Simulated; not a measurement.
# GdSb, PBE +U: a self-consistent calculation at fixed positions

Program: an electronic-structure code (development build), plane waves with its own PAW datasets. The cell is a known structure type with other elements put in, at an estimated volume. It was generated, and needn't be a real material.

## Input

Lengths are in Å, energies in eV and positions fractional. Keys for the starting density, mixing and convergence are left out.

```yaml
crystal:
  lattice:
    - [0.0, 3.17600355, 3.17600355]
    - [3.17600355, 0.0, 3.17600355]
    - [3.17600355, 3.17600355, 0.0]
  atoms:
    - { symbol: Gd, position: [0.0, 0.0, 0.0], spin: 7.0 }
    - { symbol: Sb, position: [0.5, 0.5, 0.5] }
kpoints:
  mp_grid: { grid: [5, 5, 5], shift: [0.0, 0.0, 0.0] }
magnetization:
  spin_polarized: true
scf:
  occupations: { method: gaussian, width: 0.054 }
hamiltonian:
  pseudopotentials: { kind: paw }
  xc: pbe
  hubbard:
    projectors: all-electron-ortho-atomic
    sites: [{ species: Gd, l: f, u_eff: 4.86 }]
basis:
  ecutwfc: 420
```

## Result

- Free energy: -15818.8430 eV per cell, -7909.4215 eV per atom (its zero depends on the PAW datasets)
- Energy extrapolated to zero smearing: -15818.8430 eV per cell
- Valence electrons: 33
- k-points at the start of the run: 10
- Spin: collinear
- Total spin moment of the cell: about 7.0 μB

Electrons near each atom are the smooth valence density's integral over a sphere (radii in Å: Gd 1.40, Sb 1.40). The spheres may overlap, only waves up to 11 Å⁻¹ are summed, and the values aren't ionic charges. The spin moments are the program's own, from other spheres that don't overlap.

| Atom | Electrons | Spin moment, μB |
|---|---|---|
| Gd 1 | 15.59 | 7.07 |
| Sb 2 | 13.27 | -0.08 |

Eigenvalues of the Hubbard occupation matrices (spin up; spin down):

- Gd 1 4f: 1.00 1.00 1.00 1.00 1.00 1.00 1.00; 0.00 0.00 0.00 0.00 0.01 0.01 0.01

Long-wave Fourier components of the smooth valence density, as its integral over the cell times exp(-iG·r), in electrons:

| h k l | d, Å | Re | Im |
|---|---|---|---|
| 0 0 1 | 3.667 | 1.62 | 0.00 |
| 0 1 0 | 3.667 | 1.62 | 0.00 |
| 1 0 0 | 3.667 | 1.62 | 0.00 |
| 1 1 1 | 3.667 | 1.62 | 0.00 |
| 0 1 1 | 3.176 | 20.1 | 0.00 |
| 1 0 1 | 3.176 | 20.1 | 0.00 |
| 1 1 0 | 3.176 | 20.1 | 0.00 |
| 1 2 1 | 2.246 | 14.3 | 0.00 |
| 2 1 1 | 2.246 | 14.3 | 0.00 |
| 0 1 -1 | 2.246 | 14.3 | 0.00 |
| 1 0 -1 | 2.246 | 14.3 | 0.00 |
| 1 1 2 | 2.246 | 14.3 | 0.00 |
| 1 -1 0 | 2.246 | 14.3 | 0.00 |
| 0 1 2 | 1.915 | 0.62 | 0.00 |

This state isn't known to be the ground state.
